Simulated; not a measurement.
# Rb4P6, r2SCAN: a self-consistent calculation at fixed positions

Program: an electronic-structure code (development build), plane waves with its own PAW datasets. The cell is a known structure type with other elements put in, at an estimated volume. It was generated, and needn't be a real material.

## Input

Lengths are in Å, energies in eV and positions fractional. Keys for the starting density, mixing and convergence are left out.

```yaml
crystal:
  lattice:
    - [-4.977538, 0.0, 4.710991]
    - [4.977538, 0.0, 4.710991]
    - [0.0, 7.486773, 4.710991]
  atoms:
    - { symbol: Rb, position: [0.75, 0.25, 0.5] }
    - { symbol: Rb, position: [0.25, 0.75, 0.5] }
    - { symbol: P, position: [0.1246, 0.1246, 0.1424] }
    - { symbol: P, position: [0.267, 0.267, 0.8576] }
    - { symbol: P, position: [0.8754, 0.8754, 0.8576] }
    - { symbol: P, position: [0.733, 0.733, 0.1424] }
    - { symbol: P, position: [0.8565, 0.8565, 0.287] }
    - { symbol: P, position: [0.1435, 0.1435, 0.713] }
    - { symbol: Rb, position: [0.71227, 0.28773, 0.0] }
    - { symbol: Rb, position: [0.28773, 0.71227, 0.0] }
kpoints:
  mp_grid: { grid: [3, 3, 3], shift: [0.5, 0.5, 0.5] }
magnetization:
  spin_polarized: false
scf:
  occupations: { method: gaussian, width: 0.1599 }
  lower_state_search: "off"
hamiltonian:
  pseudopotentials: { kind: paw }
  xc: r2scan
total_charge: -1
basis:
  ecutwfc: 500
```

## Result

- Free energy: -17666.8741 eV per cell, -1766.6874 eV per atom (its zero depends on the PAW datasets)
- Energy extrapolated to zero smearing: -17666.8255 eV per cell
- Valence electrons: 67
- k-points at the start of the run: 8
- Spin: not polarised

Electrons near each atom are the smooth valence density's integral over a sphere (radii in Å: Rb 1.40, P 1.39). The spheres may overlap, only waves up to 11 Å⁻¹ are summed, and the values aren't ionic charges.

| Atom | Electrons |
|---|---|
| Rb 1 | 7.46 |
| Rb 2 | 7.46 |
| P 3 | 4.79 |
| P 4 | 4.79 |
| P 5 | 4.79 |
| P 6 | 4.79 |
| P 7 | 4.77 |
| P 8 | 4.77 |
| Rb 9 | 7.47 |
| Rb 10 | 7.47 |

Long-wave Fourier components of the smooth valence density, as its integral over the cell times exp(-iG·r), in electrons:

| h k l | d, Å | Re | Im |
|---|---|---|---|
| 0 0 1 | 7.487 | 8.84 | 0.00 |
| 0 1 0 | 6.224 | 6.47 | 0.00 |
| 0 1 1 | 6.224 | 6.47 | 0.00 |
| 1 0 0 | 6.224 | 6.47 | 0.00 |
| 1 0 1 | 6.224 | 6.47 | 0.00 |
| 1 -1 0 | 4.978 | -3.14 | 0.00 |
| 1 1 1 | 4.711 | -4.05 | 0.00 |
| 1 -1 1 | 4.145 | 7.06 | 0.00 |
| 1 -1 -1 | 4.145 | 7.06 | 0.00 |
| 0 1 2 | 4.032 | -7.10 | 0.00 |
| 0 1 -1 | 4.032 | -7.10 | 0.00 |
| 1 0 2 | 4.032 | -7.10 | 0.00 |
| 1 0 -1 | 4.032 | -7.10 | 0.00 |
| 1 1 0 | 3.987 | 15.0 | 0.00 |

This state isn't known to be the ground state.
